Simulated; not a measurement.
# NS2Cl6In, PBE: a self-consistent calculation at fixed positions

Program: an electronic-structure code (development build), plane waves with its own PAW datasets. The cell is a crystal's, with a point defect. It was generated, and needn't be a real material.

## Input

Lengths are in Å, energies in eV and positions fractional. Keys for the starting density, mixing and convergence are left out.

```yaml
crystal:
  lattice:
    - [0.097998, -0.127203, 7.100685]
    - [4.687552, -4.034912, 3.686542]
    - [4.615115, 4.064713, -3.557647]
  atoms:
    - { symbol: "N", position: [0.995134, 0.471512, 0.481537] }
    - { symbol: S, position: [0.183357, 0.301605, 0.691286] }
    - { symbol: S, position: [0.829916, 0.699896, 0.344345] }
    - { symbol: Cl, position: [0.326089, 0.678081, 0.313348] }
    - { symbol: Cl, position: [0.727813, 0.275638, 0.686209] }
    - { symbol: In, position: [0.994503, 0.997229, 0.005436] }
    - { symbol: Cl, position: [0.233905, 0.181436, 0.135372] }
    - { symbol: Cl, position: [0.2417, 0.822461, 0.817843] }
    - { symbol: Cl, position: [0.775473, 0.180189, 0.157253] }
    - { symbol: Cl, position: [0.752859, 0.803733, 0.797742] }
kpoints:
  mp_grid: { grid: [4, 3, 3], shift: [0.5, 0.0, 0.0] }
magnetization:
  spin_polarized: false
scf:
  occupations: { method: cold, width: 0.0107 }
  lower_state_search: "off"
hamiltonian:
  pseudopotentials: { kind: paw }
  xc: pbe
total_charge: -1
basis:
  ecutwfc: 420
```

## Result

- Free energy: -14261.3610 eV per cell, -1426.1361 eV per atom (its zero depends on the PAW datasets)
- Energy extrapolated to zero smearing: -14261.3609 eV per cell
- Valence electrons: 73
- k-points at the start of the run: 18
- Spin: not polarised

Electrons near each atom are the smooth valence density's integral over a sphere (radii in Å: N 1.02, S 1.32, Cl 1.28, In 1.40). The spheres may overlap, only waves up to 11 Å⁻¹ are summed, and the values aren't ionic charges.

| Atom | Electrons |
|---|---|
| N 1 | 5.33 |
| S 2 | 5.74 |
| S 3 | 5.75 |
| Cl 4 | 6.17 |
| Cl 5 | 6.18 |
| In 6 | 11.92 |
| Cl 7 | 6.23 |
| Cl 8 | 6.18 |
| Cl 9 | 6.43 |
| Cl 10 | 6.18 |

Long-wave Fourier components of the smooth valence density, as its integral over the cell times exp(-iG·r), in electrons:

| h k l | d, Å | Re | Im |
|---|---|---|---|
| 0 0 1 | 6.072 | 9.01 | 1.26 |
| 0 1 0 | 6.030 | 9.63 | -0.89 |
| 1 1 0 | 5.718 | 9.49 | -1.85 |
| 1 0 -1 | 5.567 | 9.59 | -1.97 |
| 1 1 -1 | 5.396 | 14.4 | 1.45 |
| 1 0 0 | 5.207 | 17.0 | 0.84 |
| 0 1 1 | 4.650 | 19.5 | -0.46 |
| 0 1 -1 | 3.984 | 19.7 | -3.25 |
| 1 2 0 | 3.551 | 10.3 | 0.25 |
| 2 1 -1 | 3.548 | 9.71 | 2.32 |
| 1 1 1 | 3.512 | 11.8 | -1.20 |
| 1 0 -2 | 3.494 | 9.92 | 0.45 |
| 1 -1 -1 | 3.426 | 10.7 | -0.20 |
| 1 2 -1 | 3.307 | 3.08 | -1.08 |

This state isn't known to be the ground state.
